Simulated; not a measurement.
# Tl2Ti2As2S10, a composed functional: a self-consistent calculation at fixed positions

Program: an electronic-structure code (development build), plane waves with its own PAW datasets. The cell is a known structure type with other elements put in, at an estimated volume. It was generated, and needn't be a real material.

## Input

Lengths are in Å, energies in eV and positions fractional. Keys for the starting density, mixing and convergence are left out.

```yaml
crystal:
  lattice:
    - [6.360898, 0.0, 0.0]
    - [-0.241659, 7.186161, 0.0]
    - [-1.222103, -2.616793, 8.739454]
  atoms:
    - { symbol: Tl, position: [0.27458, 0.31594, 0.5471] }
    - { symbol: Tl, position: [0.72542, 0.68406, 0.4529] }
    - { symbol: Ti, position: [0.5022, 0.2762, 0.0009] }
    - { symbol: Ti, position: [0.4978, 0.7238, 0.9991] }
    - { symbol: As, position: [0.723, 0.1032, 0.2715] }
    - { symbol: As, position: [0.277, 0.8968, 0.7285] }
    - { symbol: S, position: [0.3971, 0.0609, 0.1752] }
    - { symbol: S, position: [0.6029, 0.9391, 0.8248] }
    - { symbol: S, position: [0.333, 0.5428, 0.1337] }
    - { symbol: S, position: [0.667, 0.4572, 0.8663] }
    - { symbol: S, position: [0.8451, 0.3081, 0.1759] }
    - { symbol: S, position: [0.1549, 0.6919, 0.8241] }
    - { symbol: S, position: [0.1579, 0.1655, 0.8291] }
    - { symbol: S, position: [0.8421, 0.8345, 0.1709] }
    - { symbol: S, position: [0.7732, 0.185, 0.5029] }
    - { symbol: S, position: [0.2268, 0.815, 0.4971] }
kpoints:
  mp_grid: { grid: [3, 3, 2], shift: [0.0, 0.5, 0.0] }
magnetization:
  spin_polarized: false
scf:
  occupations: { method: fermi_dirac }
  lower_state_search: "off"
hamiltonian:
  pseudopotentials: { kind: paw }
  xc: { exchange: { rpw86: 0.66, b88: 0.34 }, correlation: vwn5 }
basis:
  ecutwfc: 420
```

## Result

- Free energy: -47439.7130 eV per cell, -2964.9821 eV per atom (its zero depends on the PAW datasets)
- Energy extrapolated to zero smearing: -47439.7101 eV per cell
- Valence electrons: 140
- k-points at the start of the run: 10
- Spin: not polarised

Electrons near each atom are the smooth valence density's integral over a sphere (radii in Å: Tl 1.40, Ti 1.40, As 1.40, S 1.32). The spheres may overlap, only waves up to 11 Å⁻¹ are summed, and the values aren't ionic charges.

| Atom | Electrons |
|---|---|
| Tl 1 | 11.12 |
| Tl 2 | 11.12 |
| Ti 3 | 10.93 |
| Ti 4 | 10.93 |
| As 5 | 15.11 |
| As 6 | 15.11 |
| S 7 | 5.50 |
| S 8 | 5.50 |
| S 9 | 5.35 |
| S 10 | 5.35 |
| S 11 | 5.49 |
| S 12 | 5.49 |
| S 13 | 5.48 |
| S 14 | 5.48 |
| S 15 | 5.51 |
| S 16 | 5.51 |

Long-wave Fourier components of the smooth valence density, as its integral over the cell times exp(-iG·r), in electrons:

| h k l | d, Å | Re | Im |
|---|---|---|---|
| 0 0 1 | 8.739 | 7.13 | 0.00 |
| 0 1 0 | 6.884 | 14.4 | 0.00 |
| 0 1 -1 | 6.368 | 8.85 | 0.00 |
| 1 0 0 | 6.287 | -28.9 | 0.00 |
| 1 0 -1 | 5.505 | -53.1 | 0.00 |
| 1 -1 0 | 4.824 | -5.84 | 0.00 |
| 0 1 1 | 4.782 | -14.4 | 0.00 |
| 1 0 1 | 4.779 | 13.9 | 0.00 |
| 1 1 -1 | 4.564 | -11.7 | 0.00 |
| 1 1 0 | 4.480 | 5.72 | 0.00 |
| 1 -1 1 | 4.389 | 10.5 | 0.00 |
| 0 0 2 | 4.370 | 3.84 | 0.00 |
| 0 1 -2 | 4.287 | -21.6 | 0.00 |
| 1 -1 -1 | 4.076 | -20.2 | 0.00 |

This state isn't known to be the ground state.
